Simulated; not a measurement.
# As4Ga8, r2SCAN: a self-consistent calculation at fixed positions

Program: an electronic-structure code (development build), plane waves with its own PAW datasets. The cell is a slab in vacuum. It was generated, and needn't be a real material.

## Input

Lengths are in Å, energies in eV and positions fractional. Keys for the starting density, mixing and convergence are left out.

```yaml
crystal:
  lattice:
    - [3.991755, 0.0, 0.0]
    - [-0.053451, -4.097785, 0.0]
    - [0.0, 0.0, 29.74969729]
  atoms:
    - { symbol: As, position: [0.97262, 0.598471, 0.36883647] }
    - { symbol: As, position: [0.017397, 0.106395, 0.48713721] }
    - { symbol: As, position: [0.978116, 0.56719, 0.59956868] }
    - { symbol: As, position: [0.972002, 0.065739, 0.71428281] }
    - { symbol: Ga, position: [0.513231, 0.603393, 0.28571719] }
    - { symbol: Ga, position: [0.456382, 0.048488, 0.40181733] }
    - { symbol: Ga, position: [0.544534, 0.614813, 0.52070803] }
    - { symbol: Ga, position: [0.449096, 0.068628, 0.62718329] }
    - { symbol: Ga, position: [0.495292, 0.075989, 0.33909841] }
    - { symbol: Ga, position: [0.484531, 0.545573, 0.45254374] }
    - { symbol: Ga, position: [0.467849, 0.031265, 0.56524284] }
    - { symbol: Ga, position: [0.540611, 0.577191, 0.67534086] }
kpoints:
  mp_grid: { grid: [5, 5, 1], shift: [0.0, 0.5, 0.0] }
magnetization:
  spin_polarized: false
scf:
  occupations: { method: gaussian, width: 0.0176 }
  lower_state_search: "off"
hamiltonian:
  pseudopotentials: { kind: paw }
  xc: r2scan
efield:
  axis: 3
  dipole_correction: true
  amplitude: 0.282
basis:
  ecutwfc: 500
```

## Result

- Free energy: -49769.3344 eV per cell, -4147.4445 eV per atom (its zero depends on the PAW datasets)
- Energy extrapolated to zero smearing: -49769.3338 eV per cell
- Valence electrons: 164
- k-points at the start of the run: 13
- Spin: not polarised

Electrons near each atom are the smooth valence density's integral over a sphere (radii in Å: As 1.40, Ga 1.40). The spheres may overlap, only waves up to 11 Å⁻¹ are summed, and the values aren't ionic charges.

| Atom | Electrons |
|---|---|
| As 1 | 13.83 |
| As 2 | 13.83 |
| As 3 | 13.85 |
| As 4 | 13.59 |
| Ga 5 | 11.72 |
| Ga 6 | 12.60 |
| Ga 7 | 12.45 |
| Ga 8 | 12.67 |
| Ga 9 | 12.58 |
| Ga 10 | 12.33 |
| Ga 11 | 12.83 |
| Ga 12 | 11.84 |

Long-wave Fourier components of the smooth valence density, as its integral over the cell times exp(-iG·r), in electrons:

| h k l | d, Å | Re | Im |
|---|---|---|---|
| 0 0 1 | 29.750 | -113 | 3.87 |
| 0 0 2 | 14.875 | 15.6 | -2.71 |
| 0 0 3 | 9.917 | 32.1 | -0.28 |
| 0 0 4 | 7.437 | -14.0 | -1.21 |
| 0 0 5 | 5.950 | -11.7 | 5.93 |
| 0 0 6 | 4.958 | 8.25 | -5.47 |
| 0 0 7 | 4.250 | 1.70 | -3.92 |
| 0 1 0 | 4.098 | 3.29 | 6.33 |
| 0 1 1 | 4.059 | 3.95 | 6.06 |
| 0 1 -1 | 4.059 | -8.10 | -13.0 |
| 1 0 0 | 3.991 | -34.5 | 1.28 |
| 1 0 1 | 3.956 | 22.4 | 16.4 |
| 1 0 -1 | 3.956 | 27.3 | -13.4 |
| 0 1 2 | 3.951 | -0.57 | -3.12 |

This state isn't known to be the ground state.
